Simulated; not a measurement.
# GeAuY, a composed functional: a self-consistent calculation at fixed positions

Program: an electronic-structure code (development build), plane waves with its own PAW datasets. The cell is a known structure type with other elements put in, at an estimated volume. It was generated, and needn't be a real material.

## Input

Lengths are in Å, energies in eV and positions fractional. Keys for the starting density, mixing and convergence are left out.

```yaml
crystal:
  lattice:
    - [0.0, 3.189282, 3.189282]
    - [3.189282, 0.0, 3.189282]
    - [3.189282, 3.189282, 0.0]
  atoms:
    - { symbol: Ge, position: [0.0, 0.0, 0.0] }
    - { symbol: Au, position: [0.25, 0.25, 0.25] }
    - { symbol: "Y", position: [0.5, 0.5, 0.5] }
kpoints:
  mp_grid: { grid: [3, 3, 3], shift: [0, 0, 0] }
magnetization:
  spin_polarized: false
scf:
  occupations: { method: fermi_dirac }
hamiltonian:
  pseudopotentials: { kind: paw }
  xc: { exchange: pbe, correlation: pbe, exx: { coeff: 0.35 } }
basis:
  ecutwfc: 420
```

## Result

The hybrid ran on the mesh above. Its free energy and density were then corrected to a 5×5×5 mesh, by adding the change that a PBE run showed between the two meshes.

- Free energy: -21299.8701 eV per cell, -7099.9567 eV per atom (its zero depends on the PAW datasets)
- Valence electrons: 44
- k-points at the start of the run: 4
- Spin: not polarised

Electrons near each atom are the smooth valence density's integral over a sphere (radii in Å: Ge 1.40, Au 1.40, Y 1.40). The spheres may overlap, only waves up to 11 Å⁻¹ are summed, and the values aren't ionic charges.

| Atom | Electrons |
|---|---|
| Ge 1 | 12.93 |
| Au 2 | 18.17 |
| Y 3 | 8.99 |

Long-wave Fourier components of the smooth valence density, as the integral over the cell of the density times exp(-iG·r), in electrons:

| h k l | d, Å | Re | Im |
|---|---|---|---|
| 0 0 1 | 3.683 | 4.34 | -13.7 |
| 0 1 0 | 3.683 | 4.34 | -13.7 |
| 1 0 0 | 3.683 | 4.34 | -13.7 |
| 1 1 1 | 3.683 | 4.34 | 13.7 |
| 0 1 1 | 3.189 | 3.25 | 0.00 |
| 1 0 1 | 3.189 | 3.25 | 0.00 |
| 1 1 0 | 3.189 | 3.25 | 0.00 |
| 0 1 -1 | 2.255 | 19.9 | 0.00 |
| 1 0 -1 | 2.255 | 19.9 | 0.00 |
| 1 1 2 | 2.255 | 19.9 | 0.00 |
| 1 2 1 | 2.255 | 19.9 | 0.00 |
| 1 -1 0 | 2.255 | 19.9 | 0.00 |
| 2 1 1 | 2.255 | 19.9 | 0.00 |
| 0 1 2 | 1.923 | 4.41 | 6.44 |

This state isn't known to be the ground state.
